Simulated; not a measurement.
# GdH2, PBE +U: a self-consistent calculation at fixed positions

Program: an electronic-structure code (development build), plane waves with its own PAW datasets. The cell is a known structure type with other elements put in, then strained and with its atoms displaced. It was generated, and needn't be a real material.

## Input

Lengths are in Å, energies in eV and positions fractional. Keys for the starting density, mixing and convergence are left out.

```yaml
crystal:
  lattice:
    - [-0.046227, 2.743481, 2.708822]
    - [2.674076, -0.008198, 2.670793]
    - [2.66662, 2.697996, -0.000743]
  atoms:
    - { symbol: Gd, position: [0.094217, 0.999764, 0.978223] }
    - { symbol: H, position: [0.264506, 0.252468, 0.245316] }
    - { symbol: H, position: [0.76473, 0.707305, 0.776335] }
kpoints:
  mp_grid: { grid: [6, 6, 6], shift: [0.0, 0.0, 0.5] }
magnetization:
  spin_polarized: true
scf:
  occupations: { method: fermi_dirac }
hamiltonian:
  pseudopotentials: { kind: paw }
  xc: pbe
  hubbard:
    projectors: all-electron-ortho-atomic
    sites: [{ species: Gd, l: f, u_eff: 5.95 }]
basis:
  ecutwfc: 420
```

## Result

- Free energy: -9365.5564 eV per cell, -3121.8521 eV per atom (its zero depends on the PAW datasets)
- Energy extrapolated to zero smearing: -9365.5424 eV per cell
- Valence electrons: 20
- k-points at the start of the run: 108
- Spin: collinear
- Total spin moment of the cell: about 7.3 μB

Electrons near each atom are the smooth valence density's integral over a sphere (radii in Å: Gd 1.40, H 0.66). The spheres may overlap, only waves up to 11 Å⁻¹ are summed, and the values aren't ionic charges. The spin moments are the program's own, from other spheres that don't overlap.

| Atom | Electrons | Spin moment, μB |
|---|---|---|
| Gd 1 | 15.67 | 6.83 |
| H 2 | 0.68 | -0.01 |
| H 3 | 0.68 | -0.01 |

Eigenvalues of the Hubbard occupation matrices (spin up; spin down):

- Gd 1 4f: 1.00 1.00 1.00 1.00 1.00 1.00 1.00; 0.00 0.00 0.00 0.00 0.00 0.00 0.01

Long-wave Fourier components of the smooth valence density, as the integral over the cell of the density times exp(-iG·r), in electrons:

| h k l | d, Å | Re | Im |
|---|---|---|---|
| 1 0 0 | 3.171 | 8.98 | -6.03 |
| 0 1 0 | 3.112 | 10.4 | -0.01 |
| 0 0 1 | 3.101 | 10.7 | 1.44 |
| 1 1 1 | 3.099 | 9.60 | -4.65 |
| 1 0 1 | 2.724 | 7.18 | -3.98 |
| 0 1 1 | 2.693 | 7.95 | 1.22 |
| 1 1 0 | 2.690 | 6.45 | -5.32 |
| 1 -1 0 | 1.934 | 6.01 | -3.65 |
| 2 1 1 | 1.927 | 4.00 | -5.42 |
| 1 0 -1 | 1.917 | 5.45 | -4.07 |
| 0 1 -1 | 1.901 | 6.80 | -0.64 |
| 1 1 2 | 1.897 | 6.56 | -1.95 |
| 1 2 1 | 1.890 | 6.20 | -2.51 |
| 2 0 1 | 1.657 | 2.24 | -3.94 |

This state isn't known to be the ground state.
